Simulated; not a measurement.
# Zn2Pd2, r2SCAN: a self-consistent calculation at fixed positions

Program: an electronic-structure code (development build), plane waves with its own PAW datasets. The cell is strained, with displaced atoms. It was generated, and needn't be a real material.

## Input

Lengths are in Å, energies in eV and positions fractional. Keys for the starting density, mixing and convergence are left out.

```yaml
crystal:
  lattice:
    - [4.044882, 0.006096, 0.005565]
    - [0.006096, 4.042281, 0.003985]
    - [0.004542, 0.003252, 3.290486]
  atoms:
    - { symbol: Zn, position: [0.935815, 0.525006, 0.505064] }
    - { symbol: Zn, position: [0.447285, 0.983533, 0.488206] }
    - { symbol: Pd, position: [0.020613, 0.975999, 0.056153] }
    - { symbol: Pd, position: [0.534434, 0.535866, 0.99255] }
kpoints:
  mp_grid: { grid: [5, 5, 6], shift: [0.5, 0.0, 0.0] }
magnetization:
  spin_polarized: false
scf:
  occupations: { method: methfessel_paxton, width: 0.0578 }
  lower_state_search: "off"
hamiltonian:
  pseudopotentials: { kind: paw }
  xc: r2scan
basis:
  ecutwfc: 500
```

## Result

- Free energy: -20623.8158 eV per cell, -5155.9540 eV per atom (its zero depends on the PAW datasets)
- Energy extrapolated to zero smearing: -20623.8157 eV per cell
- Valence electrons: 60
- k-points at the start of the run: 76
- Spin: not polarised

Electrons near each atom are the smooth valence density's integral over a sphere (radii in Å: Zn 1.40, Pd 1.40). The spheres may overlap, only waves up to 11 Å⁻¹ are summed, and the values aren't ionic charges.

| Atom | Electrons |
|---|---|
| Zn 1 | 11.84 |
| Zn 2 | 11.78 |
| Pd 3 | 17.66 |
| Pd 4 | 17.64 |

Long-wave Fourier components of the smooth valence density, as its integral over the cell times exp(-iG·r), in electrons:

| h k l | d, Å | Re | Im |
|---|---|---|---|
| 1 0 0 | 4.045 | -0.04 | 1.86 |
| 0 1 0 | 4.042 | 0.27 | 7.80 |
| 0 0 1 | 3.291 | 6.53 | -4.14 |
| 1 1 0 | 2.864 | 5.94 | -10.1 |
| 1 -1 0 | 2.855 | 7.02 | -9.29 |
| 1 0 1 | 2.556 | -1.13 | -2.75 |
| 0 1 1 | 2.554 | -0.06 | -3.04 |
| 0 1 -1 | 2.549 | -0.95 | 6.41 |
| 1 0 -1 | 2.549 | 0.57 | 3.58 |
| 1 1 1 | 2.164 | 28.0 | -1.12 |
| 1 -1 1 | 2.157 | 27.1 | 1.03 |
| 1 1 -1 | 2.156 | 27.8 | 3.40 |
| 1 -1 -1 | 2.156 | 28.7 | 5.11 |
| 2 0 0 | 2.022 | 23.6 | 3.52 |

This state isn't known to be the ground state.
